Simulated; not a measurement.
# Ga4Pr, a composed functional: a self-consistent calculation at fixed positions

Program: an electronic-structure code (development build), plane waves with its own PAW datasets. The cell is a known structure type with other elements put in, then strained and with its atoms displaced. It was generated, and needn't be a real material.

## Input

Lengths are in Å, energies in eV and positions fractional. Keys for the starting density, mixing and convergence are left out.

```yaml
crystal:
  lattice:
    - [0.100404, 4.389752, 0.078177]
    - [4.383636, 0.100404, -0.08804]
    - [2.348638, 2.150405, -5.246839]
  atoms:
    - { symbol: Ga, position: [0.387378, 0.388123, 0.229827] }
    - { symbol: Ga, position: [0.61138, 0.614104, 0.76359] }
    - { symbol: Pr, position: [0.992096, 0.994978, 0.009467] }
    - { symbol: Ga, position: [0.748961, 0.250648, 0.504007] }
    - { symbol: Ga, position: [0.239917, 0.751673, 0.504958] }
kpoints:
  mp_grid: { grid: [5, 5, 4], shift: [0.0, 0.0, 0.0] }
magnetization:
  spin_polarized: false
scf:
  occupations: { method: fermi_dirac }
  lower_state_search: standard
hamiltonian:
  pseudopotentials: { kind: paw }
  xc: { exchange: r2scan, correlation: pbesol }
basis:
  ecutwfc: 500
```

## Result

- Free energy: -22141.5956 eV per cell, -4428.3191 eV per atom (its zero depends on the PAW datasets)
- Energy extrapolated to zero smearing: -22141.4127 eV per cell
- Valence electrons: 65
- k-points at the start of the run: 51
- Spin: not polarised

Electrons near each atom are the smooth valence density's integral over a sphere (radii in Å: Ga 1.40, Pr 1.40). The spheres may overlap, only waves up to 11 Å⁻¹ are summed, and the values aren't ionic charges.

| Atom | Electrons |
|---|---|
| Ga 1 | 12.29 |
| Ga 2 | 12.32 |
| Pr 3 | 10.34 |
| Ga 4 | 12.17 |
| Ga 5 | 12.17 |

Long-wave Fourier components of the smooth valence density, as its integral over the cell times exp(-iG·r), in electrons:

| h k l | d, Å | Re | Im |
|---|---|---|---|
| 0 0 1 | 5.236 | -10.8 | 0.12 |
| 0 1 1 | 4.100 | -7.57 | -0.43 |
| 1 0 0 | 4.099 | -7.57 | 0.36 |
| 1 0 1 | 3.991 | -7.93 | -0.46 |
| 0 1 0 | 3.980 | -8.06 | 0.36 |
| 1 1 1 | 3.173 | 5.96 | 0.47 |
| 1 -1 0 | 3.027 | 5.54 | -0.48 |
| 0 1 2 | 2.786 | 15.8 | -0.09 |
| 1 0 -1 | 2.782 | 14.3 | 0.35 |
| 1 1 2 | 2.717 | 23.0 | -0.64 |
| 1 1 0 | 2.710 | 24.6 | 0.85 |
| 1 -1 -1 | 2.685 | 23.7 | 1.55 |
| 1 0 2 | 2.683 | 15.5 | 0.14 |
| 0 1 -1 | 2.675 | 14.3 | 0.16 |

This state isn't known to be the ground state.
